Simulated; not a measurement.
# Rb2PtCl6, a composed functional: a self-consistent calculation at fixed positions

Program: an electronic-structure code (development build), plane waves with its own PAW datasets. The cell is a slab in vacuum. It was generated, and needn't be a real material.

## Input

Lengths are in Å, energies in eV and positions fractional. Keys for the starting density, mixing and convergence are left out.

```yaml
crystal:
  lattice:
    - [7.100527, 0.0, 0.0]
    - [3.625184, 6.024751, 0.0]
    - [0.0, 0.0, 19.79351715]
  atoms:
    - { symbol: Rb, position: [0.492214, 0.505284, 0.57056647] }
    - { symbol: Rb, position: [0.820384, 0.847124, 0.42943353] }
    - { symbol: Pt, position: [0.164846, 0.165598, 0.50111165] }
    - { symbol: Cl, position: [0.322867, 0.333959, 0.43235055] }
    - { symbol: Cl, position: [0.995644, 0.484674, 0.56824528] }
    - { symbol: Cl, position: [0.987787, 0.009757, 0.5683946] }
    - { symbol: Cl, position: [0.316567, 0.853108, 0.43279136] }
    - { symbol: Cl, position: [0.473936, 0.014815, 0.57027569] }
    - { symbol: Cl, position: [0.844092, 0.326556, 0.42960357] }
kpoints:
  mp_grid: { grid: [3, 3, 1], shift: [0.5, 0.5, 0.0] }
magnetization:
  spin_polarized: false
scf:
  occupations: { method: gaussian, width: 0.135 }
  lower_state_search: "off"
hamiltonian:
  pseudopotentials: { kind: paw }
  xc: { exchange: pbe, correlation: pbe }
efield:
  axis: 3
  dipole_correction: true
basis:
  ecutwfc: 420
```

## Result

- Free energy: -25545.4287 eV per cell, -2838.3810 eV per atom (its zero depends on the PAW datasets)
- Energy extrapolated to zero smearing: -25545.4287 eV per cell
- Valence electrons: 78
- k-points at the start of the run: 5
- Spin: not polarised

Electrons near each atom are the smooth valence density's integral over a sphere (radii in Å: Rb 1.40, Pt 1.40, Cl 1.28). The spheres may overlap, only waves up to 11 Å⁻¹ are summed, and the values aren't ionic charges.

| Atom | Electrons |
|---|---|
| Rb 1 | 7.44 |
| Rb 2 | 7.44 |
| Pt 3 | 17.00 |
| Cl 4 | 6.17 |
| Cl 5 | 6.22 |
| Cl 6 | 6.16 |
| Cl 7 | 6.24 |
| Cl 8 | 6.22 |
| Cl 9 | 6.18 |

Long-wave Fourier components of the smooth valence density, as its integral over the cell times exp(-iG·r), in electrons:

| h k l | d, Å | Re | Im |
|---|---|---|---|
| 0 0 1 | 19.794 | -71.2 | 0.19 |
| 0 0 2 | 9.897 | 53.1 | -0.32 |
| 0 0 3 | 6.598 | -29.4 | 0.38 |
| 1 1 0 | 6.151 | -7.48 | -14.0 |
| 1 0 0 | 6.084 | 8.26 | -13.6 |
| 0 1 0 | 6.025 | 8.65 | -14.6 |
| 1 1 1 | 5.873 | 8.12 | 14.6 |
| 1 1 -1 | 5.873 | 6.63 | 12.9 |
| 1 0 1 | 5.816 | -7.34 | 12.4 |
| 1 0 -1 | 5.816 | -8.89 | 14.5 |
| 0 1 1 | 5.764 | -7.83 | 13.1 |
| 0 1 -1 | 5.764 | -9.06 | 15.4 |
| 1 1 2 | 5.224 | -8.40 | -14.6 |
| 1 1 -2 | 5.224 | -5.78 | -11.7 |

This state isn't known to be the ground state.
